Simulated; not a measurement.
# Rh3In3Tm3, a composed functional: a self-consistent calculation at fixed positions

Program: an electronic-structure code (development build), plane waves with its own PAW datasets. The cell is a slab in vacuum. It was generated, and needn't be a real material.

## Input

Lengths are in Å, energies in eV and positions fractional. Keys for the starting density, mixing and convergence are left out.

```yaml
crystal:
  lattice:
    - [7.340036, 0.0, 0.0]
    - [-0.010736, -3.76095, 0.0]
    - [0.0, 0.0, 21.7718252]
  atoms:
    - { symbol: Rh, position: [0.054538, 0.505873, 0.39042222] }
    - { symbol: In, position: [0.934884, 0.014033, 0.46832742] }
    - { symbol: In, position: [0.316965, 0.999395, 0.39041284] }
    - { symbol: In, position: [0.454021, 0.027458, 0.60958717] }
    - { symbol: Tm, position: [0.770634, 0.524786, 0.56727811] }
    - { symbol: Tm, position: [0.654941, 0.484389, 0.3904441] }
    - { symbol: Tm, position: [0.271931, 0.518243, 0.51322769] }
    - { symbol: Rh, position: [0.563634, 0.004901, 0.49105035] }
    - { symbol: Rh, position: [0.062579, 0.003723, 0.58552368] }
kpoints:
  mp_grid: { grid: [3, 5, 1], shift: [0.0, 0.5, 0.0] }
magnetization:
  spin_polarized: false
scf:
  occupations: { method: fermi_dirac, width: 0.0101 }
  lower_state_search: "off"
hamiltonian:
  pseudopotentials: { kind: paw }
  xc: { exchange: { pbe: 0.33, slater: 0.67 }, correlation: vwn5 }
efield:
  axis: 3
  dipole_correction: true
  amplitude: 0.276
basis:
  ecutwfc: 420
```

## Result

- Free energy: -73933.9357 eV per cell, -8214.8817 eV per atom (its zero depends on the PAW datasets)
- Energy extrapolated to zero smearing: -73933.9210 eV per cell
- Valence electrons: 159
- k-points at the start of the run: 8
- Spin: not polarised

Electrons near each atom are the smooth valence density's integral over a sphere (radii in Å: Rh 1.40, In 1.40, Tm 1.40). The spheres may overlap, only waves up to 11 Å⁻¹ are summed, and the values aren't ionic charges.

| Atom | Electrons |
|---|---|
| Rh 1 | 16.23 |
| In 2 | 11.73 |
| In 3 | 11.61 |
| In 4 | 11.53 |
| Tm 5 | 21.00 |
| Tm 6 | 20.94 |
| Tm 7 | 21.02 |
| Rh 8 | 16.34 |
| Rh 9 | 16.16 |

Long-wave Fourier components of the smooth valence density, as the integral over the cell of the density times exp(-iG·r), in electrons:

| h k l | d, Å | Re | Im |
|---|---|---|---|
| 0 0 1 | 21.772 | -138 | -8.86 |
| 0 0 2 | 10.886 | 84.3 | 9.87 |
| 1 0 0 | 7.340 | -2.43 | 2.87 |
| 0 0 3 | 7.257 | -22.9 | -0.58 |
| 1 0 1 | 6.955 | 2.47 | -1.28 |
| 1 0 -1 | 6.955 | 1.43 | -3.42 |
| 1 0 2 | 6.086 | -1.63 | -2.21 |
| 1 0 -2 | 6.086 | -0.88 | 3.22 |
| 0 0 4 | 5.443 | -21.5 | -14.6 |
| 1 0 3 | 5.161 | 1.29 | 7.74 |
| 1 0 -3 | 5.161 | 2.62 | -1.54 |
| 1 0 4 | 4.372 | -3.04 | -13.9 |
| 1 0 -4 | 4.372 | -7.31 | -2.61 |
| 0 0 5 | 4.354 | 35.9 | 27.3 |

This state isn't known to be the ground state. Spin polarisation was switched off, and a magnetic state may lie much lower.
